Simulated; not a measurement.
# Pt2Ca8, r2SCAN: a self-consistent calculation at fixed positions

Program: an electronic-structure code (development build), plane waves with its own PAW datasets. The cell is a known structure type with other elements put in, at an estimated volume. It was generated, and needn't be a real material.

## Input

Lengths are in Å, energies in eV and positions fractional. Keys for the starting density, mixing and convergence are left out.

```yaml
crystal:
  lattice:
    - [0.0, 6.000783, 3.691994]
    - [0.0, -6.000783, 3.691994]
    - [6.198569, 0.0, -3.691994]
  atoms:
    - { symbol: Pt, position: [0.0, 0.0, 0.0] }
    - { symbol: Pt, position: [0.75, 0.25, 0.5] }
    - { symbol: Ca, position: [0.2787, 0.0055, 0.3182] }
    - { symbol: Ca, position: [0.6873, 0.9605, 0.6818] }
    - { symbol: Ca, position: [0.7105, 0.9373, 0.1818] }
    - { symbol: Ca, position: [0.7555, 0.5287, 0.8182] }
    - { symbol: Ca, position: [0.7701, 0.4919, 0.326] }
    - { symbol: Ca, position: [0.1659, 0.4441, 0.674] }
    - { symbol: Ca, position: [0.1941, 0.4159, 0.174] }
    - { symbol: Ca, position: [0.2419, 0.0201, 0.826] }
kpoints:
  mp_grid: { grid: [3, 3, 3], shift: [0.0, 0.0, 0.5] }
magnetization:
  spin_polarized: false
scf:
  occupations: { method: fermi_dirac }
  lower_state_search: "off"
hamiltonian:
  pseudopotentials: { kind: paw }
  xc: r2scan
basis:
  ecutwfc: 500
```

## Result

- Free energy: -39646.7786 eV per cell, -3964.6779 eV per atom (its zero depends on the PAW datasets)
- Energy extrapolated to zero smearing: -39646.6897 eV per cell
- Valence electrons: 116
- k-points at the start of the run: 8
- Spin: not polarised

Electrons near each atom are the smooth valence density's integral over a sphere (radii in Å: Pt 1.40, Ca 1.40). The spheres may overlap, only waves up to 11 Å⁻¹ are summed, and the values aren't ionic charges.

| Atom | Electrons |
|---|---|
| Pt 1 | 17.53 |
| Pt 2 | 17.53 |
| Ca 3 | 8.68 |
| Ca 4 | 8.68 |
| Ca 5 | 8.68 |
| Ca 6 | 8.68 |
| Ca 7 | 8.74 |
| Ca 8 | 8.74 |
| Ca 9 | 8.74 |
| Ca 10 | 8.74 |

Long-wave Fourier components of the smooth valence density, as its integral over the cell times exp(-iG·r), in electrons:

| h k l | d, Å | Re | Im |
|---|---|---|---|
| 0 1 0 | 5.609 | 16.4 | -17.6 |
| 0 1 -1 | 5.609 | 17.6 | 16.4 |
| 1 0 0 | 5.609 | 17.6 | 16.4 |
| 1 0 -1 | 5.609 | 16.4 | -17.6 |
| 1 -1 1 | 4.311 | 32.3 | 0.00 |
| 1 -1 -1 | 4.311 | 32.3 | 0.00 |
| 0 1 1 | 3.454 | 12.0 | 12.1 |
| 0 1 -2 | 3.454 | 12.1 | -12.0 |
| 1 0 1 | 3.454 | 12.1 | -12.0 |
| 1 0 -2 | 3.454 | 12.0 | 12.1 |
| 1 -2 0 | 3.384 | 11.4 | -11.6 |
| 1 -2 1 | 3.384 | 11.6 | 11.4 |
| 2 -1 0 | 3.384 | 11.6 | -11.4 |
| 2 -1 -1 | 3.384 | 11.4 | 11.6 |

This state isn't known to be the ground state.
